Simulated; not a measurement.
# Rb4Se6, PBE: a self-consistent calculation at fixed positions

Program: an electronic-structure code (development build), plane waves with its own PAW datasets. The cell matches entry 1527165 of the Crystallography Open Database, at 1.049 times its volume per atom.

## Input

Lengths are in Å, energies in eV and positions fractional. Keys for the starting density, mixing and convergence are left out.

```yaml
crystal:
  lattice:
    - [3.990924, 5.51597, 0.0]
    - [3.990924, -5.51597, 0.0]
    - [0.0, 0.0, -8.104787]
  atoms:
    - { symbol: Rb, position: [0.0982, 0.9018, 0.0481] }
    - { symbol: Rb, position: [0.9018, 0.0982, 0.5481] }
    - { symbol: Se, position: [0.7883, 0.2117, 0.0] }
    - { symbol: Se, position: [0.2117, 0.7883, 0.5] }
    - { symbol: Se, position: [0.0736, 0.4014, 0.1727] }
    - { symbol: Se, position: [0.9264, 0.5986, 0.6727] }
    - { symbol: Se, position: [0.5986, 0.9264, 0.1727] }
    - { symbol: Se, position: [0.4014, 0.0736, 0.6727] }
    - { symbol: Rb, position: [0.5777, 0.4223, 0.3295] }
    - { symbol: Rb, position: [0.4223, 0.5777, 0.8295] }
kpoints:
  mp_grid: { grid: [3, 3, 3], shift: [0.5, 0.5, 0.5] }
magnetization:
  spin_polarized: false
scf:
  occupations: { method: fermi_dirac }
  lower_state_search: "off"
hamiltonian:
  pseudopotentials: { kind: paw }
  xc: pbe
basis:
  ecutwfc: 420
```

## Result

- Free energy: -45891.9342 eV per cell, -4589.1934 eV per atom (its zero depends on the PAW datasets)
- Energy extrapolated to zero smearing: -45891.9292 eV per cell
- Valence electrons: 132
- k-points at the start of the run: 8
- Spin: not polarised

Electrons near each atom are the smooth valence density's integral over a sphere (radii in Å: Rb 1.40, Se 1.40). The spheres may overlap, only waves up to 11 Å⁻¹ are summed, and the values aren't ionic charges.

| Atom | Electrons |
|---|---|
| Rb 1 | 7.45 |
| Rb 2 | 7.45 |
| Se 3 | 14.92 |
| Se 4 | 14.92 |
| Se 5 | 14.96 |
| Se 6 | 14.96 |
| Se 7 | 14.96 |
| Se 8 | 14.96 |
| Rb 9 | 7.45 |
| Rb 10 | 7.45 |

Long-wave Fourier components of the smooth valence density, as its integral over the cell times exp(-iG·r), in electrons:

| h k l | d, Å | Re | Im |
|---|---|---|---|
| 0 1 0 | 6.467 | 8.41 | 0.00 |
| 1 0 0 | 6.467 | 8.41 | 0.00 |
| 1 -1 0 | 5.516 | -39.4 | 0.00 |
| 0 1 1 | 5.055 | -6.42 | -18.1 |
| 0 1 -1 | 5.055 | 6.42 | -18.1 |
| 1 0 1 | 5.055 | 6.42 | 18.1 |
| 1 0 -1 | 5.055 | -6.42 | 18.1 |
| 1 -1 1 | 4.560 | 29.4 | 28.2 |
| 1 -1 -1 | 4.560 | -29.4 | 28.2 |
| 0 0 2 | 4.052 | -0.32 | -39.3 |
| 1 1 0 | 3.991 | -2.98 | 0.00 |
| 0 1 2 | 3.434 | 15.5 | -13.1 |
| 0 1 -2 | 3.434 | 15.5 | 13.1 |
| 1 0 2 | 3.434 | 15.5 | -13.1 |

This state isn't known to be the ground state.
